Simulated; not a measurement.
# Sr6P8, r2SCAN: a self-consistent calculation at fixed positions

Program: an electronic-structure code (development build), plane waves with its own PAW datasets. The cell matches entry 1537249 of the Crystallography Open Database, at 1.040 times its volume per atom.

## Input

Lengths are in Å, energies in eV and positions fractional. Keys for the starting density, mixing and convergence are left out.

```yaml
crystal:
  lattice:
    - [-7.244694, 0.0, 2.958166]
    - [0.0, 0.0, 5.916332]
    - [0.0, 8.801037, 2.958166]
  atoms:
    - { symbol: Sr, position: [0.0, 0.25, 0.0] }
    - { symbol: Sr, position: [0.5, 0.5, 0.5] }
    - { symbol: P, position: [0.8376, 0.8348, 0.001] }
    - { symbol: P, position: [0.1624, 0.6734, 0.999] }
    - { symbol: P, position: [0.6624, 0.9224, 0.501] }
    - { symbol: P, position: [0.3376, 0.0858, 0.499] }
    - { symbol: Sr, position: [0.5054, 0.1616, 0.164] }
    - { symbol: Sr, position: [0.4946, 0.831, 0.836] }
    - { symbol: Sr, position: [0.9946, 0.917, 0.664] }
    - { symbol: Sr, position: [0.0054, 0.5756, 0.336] }
    - { symbol: P, position: [0.316, 0.4301, 0.8462] }
    - { symbol: P, position: [0.684, 0.5923, 0.1538] }
    - { symbol: P, position: [0.184, 0.9961, 0.3462] }
    - { symbol: P, position: [0.816, 0.5263, 0.6538] }
kpoints:
  mp_grid: { grid: [3, 4, 2], shift: [0.5, 0.0, 0.5] }
magnetization:
  spin_polarized: false
scf:
  occupations: { method: methfessel_paxton, width: 0.0234 }
  lower_state_search: "off"
hamiltonian:
  pseudopotentials: { kind: paw }
  xc: r2scan
basis:
  ecutwfc: 500
```

## Result

- Free energy: -27420.0213 eV per cell, -1958.5729 eV per atom (its zero depends on the PAW datasets)
- Energy extrapolated to zero smearing: -27420.0213 eV per cell
- Valence electrons: 100
- k-points at the start of the run: 12
- Spin: not polarised

Electrons near each atom are the smooth valence density's integral over a sphere (radii in Å: Sr 1.40, P 1.39). The spheres may overlap, only waves up to 11 Å⁻¹ are summed, and the values aren't ionic charges.

| Atom | Electrons |
|---|---|
| Sr 1 | 8.03 |
| Sr 2 | 8.03 |
| P 3 | 4.62 |
| P 4 | 4.62 |
| P 5 | 4.62 |
| P 6 | 4.62 |
| Sr 7 | 8.03 |
| Sr 8 | 8.03 |
| Sr 9 | 8.03 |
| Sr 10 | 8.03 |
| P 11 | 4.54 |
| P 12 | 4.54 |
| P 13 | 4.54 |
| P 14 | 4.54 |

Long-wave Fourier components of the smooth valence density, as its integral over the cell times exp(-iG·r), in electrons:

| h k l | d, Å | Re | Im |
|---|---|---|---|
| 1 0 1 | 5.593 | 3.85 | 0.00 |
| 1 0 -1 | 5.593 | 3.85 | 0.00 |
| 0 1 0 | 5.230 | -0.06 | 7.21 |
| 0 1 1 | 5.230 | -7.21 | -0.06 |
| 1 1 0 | 5.230 | -7.21 | -0.06 |
| 1 1 1 | 5.230 | -0.06 | 7.21 |
| 0 0 2 | 4.401 | 8.79 | 0.00 |
| 0 1 2 | 4.004 | -7.96 | -8.94 |
| 0 1 -1 | 4.004 | 8.94 | -7.96 |
| 1 1 2 | 4.004 | 8.94 | -7.96 |
| 1 1 -1 | 4.004 | -7.96 | -8.94 |
| 1 0 2 | 3.761 | 9.95 | 0.00 |
| 1 0 -2 | 3.761 | -9.95 | 0.00 |
| 1 -1 0 | 3.660 | 3.65 | -4.05 |

This state isn't known to be the ground state.
